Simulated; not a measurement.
# Au4F12, a composed functional: a self-consistent calculation at fixed positions

Program: an electronic-structure code (development build), plane waves with its own PAW datasets. The cell is a known structure type with other elements put in, at an estimated volume. It was generated, and needn't be a real material.

## Input

Lengths are in Å, energies in eV and positions fractional. Keys for the starting density, mixing and convergence are left out.

```yaml
crystal:
  lattice:
    - [5.336519, 0.0, 0.0]
    - [0.0, 8.967302, 0.0]
    - [-2.069067, 0.0, 4.804321]
  atoms:
    - { symbol: Au, position: [0.0415, 0.0868, 0.2337] }
    - { symbol: Au, position: [0.9585, 0.5868, 0.2663] }
    - { symbol: Au, position: [0.9585, 0.9132, 0.7663] }
    - { symbol: Au, position: [0.0415, 0.4132, 0.7337] }
    - { symbol: F, position: [0.335, 0.169, 0.509] }
    - { symbol: F, position: [0.665, 0.669, 0.991] }
    - { symbol: F, position: [0.665, 0.831, 0.491] }
    - { symbol: F, position: [0.335, 0.331, 0.009] }
    - { symbol: F, position: [0.82, 0.162, 0.395] }
    - { symbol: F, position: [0.18, 0.662, 0.105] }
    - { symbol: F, position: [0.18, 0.838, 0.605] }
    - { symbol: F, position: [0.82, 0.338, 0.895] }
    - { symbol: F, position: [0.258, 0.003, 0.059] }
    - { symbol: F, position: [0.742, 0.503, 0.441] }
    - { symbol: F, position: [0.742, 0.997, 0.941] }
    - { symbol: F, position: [0.258, 0.497, 0.559] }
kpoints:
  mp_grid: { grid: [4, 2, 4], shift: [0.5, 0.0, 0.0] }
magnetization:
  spin_polarized: false
scf:
  occupations: { method: fermi_dirac }
  lower_state_search: "off"
hamiltonian:
  pseudopotentials: { kind: paw }
  xc: { exchange: r2scan, correlation: pbe }
basis:
  ecutwfc: 500
```

## Result

- Free energy: -62345.0886 eV per cell, -3896.5680 eV per atom (its zero depends on the PAW datasets)
- Energy extrapolated to zero smearing: -62345.0886 eV per cell
- Valence electrons: 160
- k-points at the start of the run: 16
- Spin: not polarised

Electrons near each atom are the smooth valence density's integral over a sphere (radii in Å: Au 1.40, F 0.96). The spheres may overlap, only waves up to 11 Å⁻¹ are summed, and the values aren't ionic charges.

| Atom | Electrons |
|---|---|
| Au 1 | 18.81 |
| Au 2 | 18.81 |
| Au 3 | 18.81 |
| Au 4 | 18.81 |
| F 5 | 6.78 |
| F 6 | 6.78 |
| F 7 | 6.78 |
| F 8 | 6.78 |
| F 9 | 6.78 |
| F 10 | 6.78 |
| F 11 | 6.78 |
| F 12 | 6.78 |
| F 13 | 6.85 |
| F 14 | 6.85 |
| F 15 | 6.85 |
| F 16 | 6.85 |

Long-wave Fourier components of the smooth valence density, as the integral over the cell of the density times exp(-iG·r), in electrons:

| h k l | d, Å | Re | Im |
|---|---|---|---|
| 1 0 0 | 4.901 | 55.6 | 0.00 |
| 0 2 0 | 4.484 | 27.5 | 0.00 |
| 1 1 0 | 4.301 | -7.76 | 0.00 |
| 1 -1 0 | 4.301 | 7.76 | 0.00 |
| 0 1 1 | 4.235 | 5.41 | 0.00 |
| 0 1 -1 | 4.235 | 5.41 | 0.00 |
| 1 1 -1 | 3.959 | 18.5 | 0.00 |
| 1 -1 -1 | 3.959 | 18.5 | 0.00 |
| 1 2 0 | 3.308 | 22.8 | 0.00 |
| 1 -2 0 | 3.308 | 22.8 | 0.00 |
| 0 2 1 | 3.278 | -55.0 | 0.00 |
| 0 2 -1 | 3.278 | 55.0 | 0.00 |
| 1 2 -1 | 3.145 | 46.6 | 0.00 |
| 1 -2 -1 | 3.145 | -46.6 | 0.00 |

This state isn't known to be the ground state.
